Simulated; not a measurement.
# SbIrTb, r2SCAN: a self-consistent calculation at fixed positions

Program: an electronic-structure code (development build), plane waves with its own PAW datasets. The cell is a known structure type with other elements put in, then strained and with its atoms displaced. It was generated, and needn't be a real material.

## Input

Lengths are in Å, energies in eV and positions fractional. Keys for the starting density, mixing and convergence are left out.

```yaml
crystal:
  lattice:
    - [-0.040498, 3.18414, 3.222383]
    - [3.307044, -0.040965, 3.22285]
    - [3.31082, 3.188383, -0.04474]
  atoms:
    - { symbol: Sb, position: [0.983085, 0.018431, 0.023948] }
    - { symbol: Ir, position: [0.257801, 0.234576, 0.244687] }
    - { symbol: Tb, position: [0.563035, 0.455091, 0.517038] }
kpoints:
  mp_grid: { grid: [5, 5, 5], shift: [0.0, 0.5, 0.5] }
magnetization:
  spin_polarized: false
scf:
  occupations: { method: fermi_dirac }
  lower_state_search: standard
hamiltonian:
  pseudopotentials: { kind: paw }
  xc: r2scan
basis:
  ecutwfc: 500
```

## Result

- Free energy: -28401.2813 eV per cell, -9467.0938 eV per atom (its zero depends on the PAW datasets)
- Energy extrapolated to zero smearing: -28401.2286 eV per cell
- Valence electrons: 51
- k-points at the start of the run: 63
- Spin: not polarised

Electrons near each atom are the smooth valence density's integral over a sphere (radii in Å: Sb 1.40, Ir 1.40, Tb 1.40). The spheres may overlap, only waves up to 11 Å⁻¹ are summed, and the values aren't ionic charges.

| Atom | Electrons |
|---|---|
| Sb 1 | 13.24 |
| Ir 2 | 16.18 |
| Tb 3 | 16.99 |

Long-wave Fourier components of the smooth valence density, as its integral over the cell times exp(-iG·r), in electrons:

| h k l | d, Å | Re | Im |
|---|---|---|---|
| 0 0 1 | 3.784 | -2.65 | -12.3 |
| 0 1 0 | 3.778 | -1.40 | -17.0 |
| 1 0 0 | 3.776 | -2.60 | -5.79 |
| 1 1 1 | 3.715 | -3.83 | 13.2 |
| 0 1 1 | 3.329 | 10.6 | -1.79 |
| 1 1 0 | 3.244 | 10.9 | -2.01 |
| 1 0 1 | 3.206 | 9.33 | -6.11 |
| 1 0 -1 | 2.339 | 22.9 | -1.46 |
| 1 -1 0 | 2.323 | 21.1 | -5.27 |
| 1 2 1 | 2.308 | 22.8 | -0.02 |
| 0 1 -1 | 2.297 | 22.3 | 4.12 |
| 1 1 2 | 2.296 | 22.2 | -4.16 |
| 2 1 1 | 2.265 | 21.0 | -5.26 |
| 1 -1 -1 | 2.007 | 0.04 | 11.8 |

This state isn't known to be the ground state.
